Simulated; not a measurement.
# Ce2, LDA: a self-consistent calculation at fixed positions

Program: an electronic-structure code (development build), plane waves with its own PAW datasets. The cell is strained, with displaced atoms. It was generated, and needn't be a real material.

## Input

Lengths are in Å, energies in eV and positions fractional. Keys for the starting density, mixing and convergence are left out.

```yaml
crystal:
  lattice:
    - [1.60848432, 3.02665024, 0.06089244]
    - [1.70076475, -3.07418073, 0.00896213]
    - [-0.1184412, -0.04535148, -5.48014526]
  atoms:
    - { symbol: Ce, position: [0.08428656, 0.85032818, 0.75298652], spin: 1.0 }
    - { symbol: Ce, position: [0.88810634, 0.08343569, 0.25101505], spin: 1.0 }
kpoints:
  mp_grid: { grid: [6, 6, 4], shift: [0.0, 0.5, 0.5] }
magnetization:
  spin_polarized: true
scf:
  occupations: { method: fermi_dirac, width: 0.057 }
hamiltonian:
  pseudopotentials: { kind: paw }
  xc: lda
basis:
  ecutwfc: 420
```

## Result

- Free energy: -12795.0105 eV per cell, -6397.5053 eV per atom (its zero depends on the PAW datasets)
- Energy extrapolated to zero smearing: -12794.9716 eV per cell
- Valence electrons: 24
- k-points at the start of the run: 72
- Spin: collinear, with every site's spin moment under 0.01 μB

Electrons near each atom are the smooth valence density's integral over a sphere (radii in Å: Ce 1.40). The spheres may overlap, only waves up to 11 Å⁻¹ are summed, and the values aren't ionic charges.

| Atom | Electrons |
|---|---|
| Ce 1 | 9.58 |
| Ce 2 | 9.58 |

Long-wave Fourier components of the smooth valence density, as its integral over the cell times exp(-iG·r), in electrons:

| h k l | d, Å | Re | Im |
|---|---|---|---|
| 0 0 1 | 5.476 | 0.11 | 0.00 |
| 1 -1 0 | 3.049 | 2.08 | -0.25 |
| 0 1 0 | 2.943 | 6.46 | 1.37 |
| 1 0 0 | 2.870 | 6.86 | 0.60 |
| 0 0 2 | 2.738 | -7.57 | 0.19 |
| 1 -1 -1 | 2.684 | -7.04 | 0.77 |
| 1 -1 1 | 2.644 | 6.80 | -0.92 |
| 0 1 -1 | 2.626 | 4.56 | 1.02 |
| 1 0 -1 | 2.591 | -3.83 | -0.38 |
| 0 1 1 | 2.561 | -4.29 | -0.85 |
| 1 0 1 | 2.496 | 3.58 | 0.27 |
| 1 -1 -2 | 2.055 | -0.75 | 0.07 |
| 0 1 -2 | 2.035 | -2.34 | -0.56 |
| 1 0 -2 | 2.028 | -2.61 | -0.29 |

This state isn't known to be the ground state. An open f shell has many self-consistent states, and a run often ends in a higher one.
